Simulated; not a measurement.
# Mg2Pb2Li4, PBE: a self-consistent calculation at fixed positions

Program: an electronic-structure code (development build), plane waves with its own PAW datasets. The cell is disordered. It was generated, and needn't be a real material.

## Input

Lengths are in Å, energies in eV and positions fractional. Keys for the starting density, mixing and convergence are left out.

```yaml
crystal:
  lattice:
    - [6.220174, 0.011962, -0.28375]
    - [-0.011408, 5.185402, -2.078471]
    - [-0.146275, -0.57009, 5.326615]
  atoms:
    - { symbol: Mg, position: [0.646468, 0.893751, 0.093337] }
    - { symbol: Mg, position: [0.652144, 0.446225, 0.212696] }
    - { symbol: Pb, position: [0.467566, 0.381026, 0.666731] }
    - { symbol: Pb, position: [0.116833, 0.057657, 0.008915] }
    - { symbol: Li, position: [0.046043, 0.573707, 0.028846] }
    - { symbol: Li, position: [0.408894, 0.855601, 0.589718] }
    - { symbol: Li, position: [0.069961, 0.53285, 0.513186] }
    - { symbol: Li, position: [0.995943, 0.047085, 0.493359] }
kpoints:
  mp_grid: { grid: [3, 4, 4], shift: [0.0, 0.5, 0.0] }
magnetization:
  spin_polarized: false
scf:
  occupations: { method: fermi_dirac, width: 0.0165 }
  lower_state_search: "off"
hamiltonian:
  pseudopotentials: { kind: paw }
  xc: pbe
basis:
  ecutwfc: 420
```

## Result

- Free energy: -28479.2612 eV per cell, -3559.9076 eV per atom (its zero depends on the PAW datasets)
- Energy extrapolated to zero smearing: -28479.2594 eV per cell
- Valence electrons: 60
- k-points at the start of the run: 24
- Spin: not polarised

Electrons near each atom are the smooth valence density's integral over a sphere (radii in Å: Mg 1.40, Pb 1.40, Li 1.40). The spheres may overlap, only waves up to 11 Å⁻¹ are summed, and the values aren't ionic charges.

| Atom | Electrons |
|---|---|
| Mg 1 | 8.92 |
| Mg 2 | 8.94 |
| Pb 3 | 12.14 |
| Pb 4 | 12.13 |
| Li 5 | 2.70 |
| Li 6 | 2.74 |
| Li 7 | 2.76 |
| Li 8 | 2.70 |

Long-wave Fourier components of the smooth valence density, as the integral over the cell of the density times exp(-iG·r), in electrons:

| h k l | d, Å | Re | Im |
|---|---|---|---|
| 1 0 0 | 6.209 | -8.21 | 0.95 |
| 0 1 0 | 4.934 | 0.16 | -6.04 |
| 0 0 1 | 4.722 | 9.91 | -3.29 |
| 0 1 -1 | 4.678 | 8.84 | 5.54 |
| 1 -1 0 | 3.901 | 15.1 | -6.57 |
| 1 0 -1 | 3.899 | -5.53 | 5.22 |
| 1 1 -1 | 3.837 | 4.17 | -11.5 |
| 1 1 0 | 3.826 | 7.10 | -3.22 |
| 1 -1 1 | 3.643 | 5.27 | 4.83 |
| 1 0 1 | 3.632 | 17.0 | 0.23 |
| 2 0 0 | 3.104 | 8.99 | -19.1 |
| 0 1 1 | 2.816 | 12.9 | 1.91 |
| 0 2 -1 | 2.788 | 5.19 | 3.68 |
| 2 0 -1 | 2.686 | 6.90 | -24.1 |

This state isn't known to be the ground state.
